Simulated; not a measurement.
# Cu6As2, a composed functional: a self-consistent calculation at fixed positions

Program: an electronic-structure code (development build), plane waves with its own PAW datasets. The cell is a known structure type with other elements put in, at an estimated volume. It was generated, and needn't be a real material.

## Input

Lengths are in Å, energies in eV and positions fractional. Keys for the starting density, mixing and convergence are left out.

```yaml
crystal:
  lattice:
    - [4.140773, 0.0, 0.0]
    - [-2.070387, 3.586019, 0.0]
    - [0.0, 0.0, 7.271651]
  atoms:
    - { symbol: Cu, position: [0.0, 0.0, 0.2] }
    - { symbol: Cu, position: [0.0, 0.0, 0.8] }
    - { symbol: As, position: [0.3333, 0.6667, 0.29] }
    - { symbol: As, position: [0.6667, 0.3333, 0.71] }
    - { symbol: Cu, position: [0.3333, 0.6667, 0.58] }
    - { symbol: Cu, position: [0.6667, 0.3333, 0.42] }
    - { symbol: Cu, position: [0.3333, 0.6667, 0.96] }
    - { symbol: Cu, position: [0.6667, 0.3333, 0.04] }
kpoints:
  mp_grid: { grid: [3, 3, 2], shift: [0, 0, 0] }
magnetization:
  spin_polarized: false
scf:
  occupations: { method: fermi_dirac }
hamiltonian:
  pseudopotentials: { kind: paw }
  xc:
    exchange: pbe
    correlation: pbe
    exx: { coeff: 0.451, omega: 0.221 }
basis:
  ecutwfc: 420
```

## Result

The hybrid ran on the mesh above. Its free energy and density were then corrected to a 5×5×3 mesh, by adding the change that a PBE run showed between the two meshes.

- Free energy: -49457.4895 eV per cell, -6182.1862 eV per atom (its zero depends on the PAW datasets)
- Valence electrons: 144
- k-points at the start of the run: 8
- Spin: not polarised

Electrons near each atom are the smooth valence density's integral over a sphere (radii in Å: Cu 1.40, As 1.40). The spheres may overlap, only waves up to 11 Å⁻¹ are summed, and the values aren't ionic charges.

| Atom | Electrons |
|---|---|
| Cu 1 | 18.71 |
| Cu 2 | 18.71 |
| As 3 | 14.63 |
| As 4 | 14.63 |
| Cu 5 | 18.98 |
| Cu 6 | 18.98 |
| Cu 7 | 18.73 |
| Cu 8 | 18.73 |

Long-wave Fourier components of the smooth valence density, as the integral over the cell of the density times exp(-iG·r), in electrons:

| h k l | d, Å | Re | Im |
|---|---|---|---|
| 0 0 1 | 7.272 | 7.60 | 0.00 |
| 0 0 2 | 3.636 | -0.60 | 0.00 |
| 0 1 0 | 3.586 | -11.1 | 0.00 |
| 1 0 0 | 3.586 | -11.1 | 0.00 |
| 1 -1 0 | 3.586 | -11.2 | 0.00 |
| 0 1 1 | 3.216 | 9.14 | 0.00 |
| 0 1 -1 | 3.216 | 12.0 | 0.00 |
| 1 0 1 | 3.216 | 12.0 | 0.00 |
| 1 0 -1 | 3.216 | 9.14 | 0.00 |
| 1 -1 1 | 3.216 | 9.14 | 0.00 |
| 1 -1 -1 | 3.216 | 11.9 | 0.00 |
| 0 1 2 | 2.553 | -32.1 | 0.00 |
| 0 1 -2 | 2.553 | -34.2 | 0.00 |
| 1 0 2 | 2.553 | -34.2 | 0.00 |

This state isn't known to be the ground state.
